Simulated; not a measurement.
# TbBi, PBE: a self-consistent calculation at fixed positions

Program: an electronic-structure code (development build), plane waves with its own PAW datasets. The cell is a known structure type with other elements put in, then strained and with its atoms displaced. It was generated, and needn't be a real material.

## Input

Lengths are in Å, energies in eV and positions fractional. Keys for the starting density, mixing and convergence are left out.

```yaml
crystal:
  lattice:
    - [0.004579, 3.156267, 3.177173]
    - [3.160993, 0.011361, 3.170392]
    - [3.157449, 3.145942, 0.014904]
  atoms:
    - { symbol: Tb, position: [0.98727, 0.979815, 0.03398] }
    - { symbol: Bi, position: [0.521414, 0.481154, 0.532722] }
kpoints:
  mp_grid: { grid: [5, 5, 5], shift: [0.0, 0.0, 0.0] }
magnetization:
  spin_polarized: false
scf:
  occupations: { method: fermi_dirac }
  lower_state_search: "off"
hamiltonian:
  pseudopotentials: { kind: paw }
  xc: pbe
basis:
  ecutwfc: 420
```

## Result

- Free energy: -22336.8617 eV per cell, -11168.4309 eV per atom (its zero depends on the PAW datasets)
- Energy extrapolated to zero smearing: -22336.4428 eV per cell
- Valence electrons: 34
- k-points at the start of the run: 63
- Spin: not polarised

Electrons near each atom are the smooth valence density's integral over a sphere (radii in Å: Tb 1.40, Bi 1.40). The spheres may overlap, only waves up to 11 Å⁻¹ are summed, and the values aren't ionic charges.

| Atom | Electrons |
|---|---|
| Tb 1 | 16.85 |
| Bi 2 | 13.07 |

Long-wave Fourier components of the smooth valence density, as its integral over the cell times exp(-iG·r), in electrons:

| h k l | d, Å | Re | Im |
|---|---|---|---|
| 1 1 1 | 3.656 | 3.91 | 2.03 |
| 1 0 0 | 3.649 | 3.72 | 2.35 |
| 0 1 0 | 3.639 | 3.64 | 0.55 |
| 0 0 1 | 3.633 | 3.58 | -0.85 |
| 1 1 0 | 3.166 | 20.2 | 2.34 |
| 0 1 1 | 3.157 | 20.3 | -1.77 |
| 1 0 1 | 3.145 | 19.7 | -4.38 |
| 2 1 1 | 2.239 | 13.8 | -1.18 |
| 1 2 1 | 2.239 | 14.1 | 0.53 |
| 1 0 -1 | 2.233 | 13.7 | 2.95 |
| 1 1 2 | 2.228 | 13.4 | -4.10 |
| 1 -1 0 | 2.228 | 13.9 | -1.72 |
| 0 1 -1 | 2.224 | 13.3 | 4.61 |
| 2 2 1 | 1.913 | 3.35 | 2.39 |

This state isn't known to be the ground state.
